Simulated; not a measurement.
# Se4Tl2Fe2, PBE: a self-consistent calculation at fixed positions

Program: an electronic-structure code (development build), plane waves with its own PAW datasets. The cell is strained, with displaced atoms. It was generated, and needn't be a real material.

## Input

Lengths are in Å, energies in eV and positions fractional. Keys for the starting density, mixing and convergence are left out.

```yaml
crystal:
  lattice:
    - [-0.013787, 5.448854, 0.001106]
    - [6.065247, -2.739461, -0.02819]
    - [3.425463, -0.009691, -6.263345]
  atoms:
    - { symbol: Se, position: [0.484591, 0.05751, 0.726173] }
    - { symbol: Se, position: [0.425596, 0.908303, 0.314889] }
    - { symbol: Tl, position: [0.182804, 0.326964, 0.401707] }
    - { symbol: Tl, position: [0.832735, 0.629011, 0.630267] }
    - { symbol: Fe, position: [0.255516, 0.017499, 0.005816] }
    - { symbol: Fe, position: [0.775516, 0.014412, 0.996363] }
    - { symbol: Se, position: [0.203022, 0.386053, 0.890562] }
    - { symbol: Se, position: [0.850968, 0.624046, 0.087049] }
kpoints:
  mp_grid: { grid: [4, 4, 3], shift: [0.5, 0.5, 0.5] }
magnetization:
  spin_polarized: false
scf:
  occupations: { method: fermi_dirac }
  lower_state_search: "off"
hamiltonian:
  pseudopotentials: { kind: paw }
  xc: pbe
basis:
  ecutwfc: 420
```

## Result

- Free energy: -53726.3835 eV per cell, -6715.7979 eV per atom (its zero depends on the PAW datasets)
- Energy extrapolated to zero smearing: -53726.2508 eV per cell
- Valence electrons: 122
- k-points at the start of the run: 24
- Spin: not polarised

Electrons near each atom are the smooth valence density's integral over a sphere (radii in Å: Se 1.40, Tl 1.40, Fe 1.40). The spheres may overlap, only waves up to 11 Å⁻¹ are summed, and the values aren't ionic charges.

| Atom | Electrons |
|---|---|
| Se 1 | 15.04 |
| Se 2 | 14.93 |
| Tl 3 | 11.12 |
| Tl 4 | 11.17 |
| Fe 5 | 15.95 |
| Fe 6 | 15.47 |
| Se 7 | 14.98 |
| Se 8 | 14.87 |

Long-wave Fourier components of the smooth valence density, as its integral over the cell times exp(-iG·r), in electrons:

| h k l | d, Å | Re | Im |
|---|---|---|---|
| 0 0 1 | 6.248 | 28.5 | 4.10 |
| 0 1 1 | 5.592 | 26.0 | -3.48 |
| 0 1 0 | 5.302 | 20.6 | -1.15 |
| 1 -1 0 | 4.855 | -7.22 | -7.30 |
| 1 0 0 | 4.838 | -2.93 | -10.0 |
| 1 -1 -1 | 4.327 | 5.46 | -2.79 |
| 1 0 1 | 4.313 | 9.22 | 0.53 |
| 0 1 2 | 3.544 | 22.2 | 1.12 |
| 1 -1 1 | 3.478 | 9.52 | 0.05 |
| 1 0 -1 | 3.473 | 12.4 | 5.05 |
| 0 1 -1 | 3.326 | 0.36 | -0.10 |
| 1 -2 -1 | 3.243 | -17.7 | -0.55 |
| 1 1 1 | 3.228 | -16.7 | 0.44 |
| 0 0 2 | 3.124 | 14.1 | 5.23 |

This state isn't known to be the ground state.
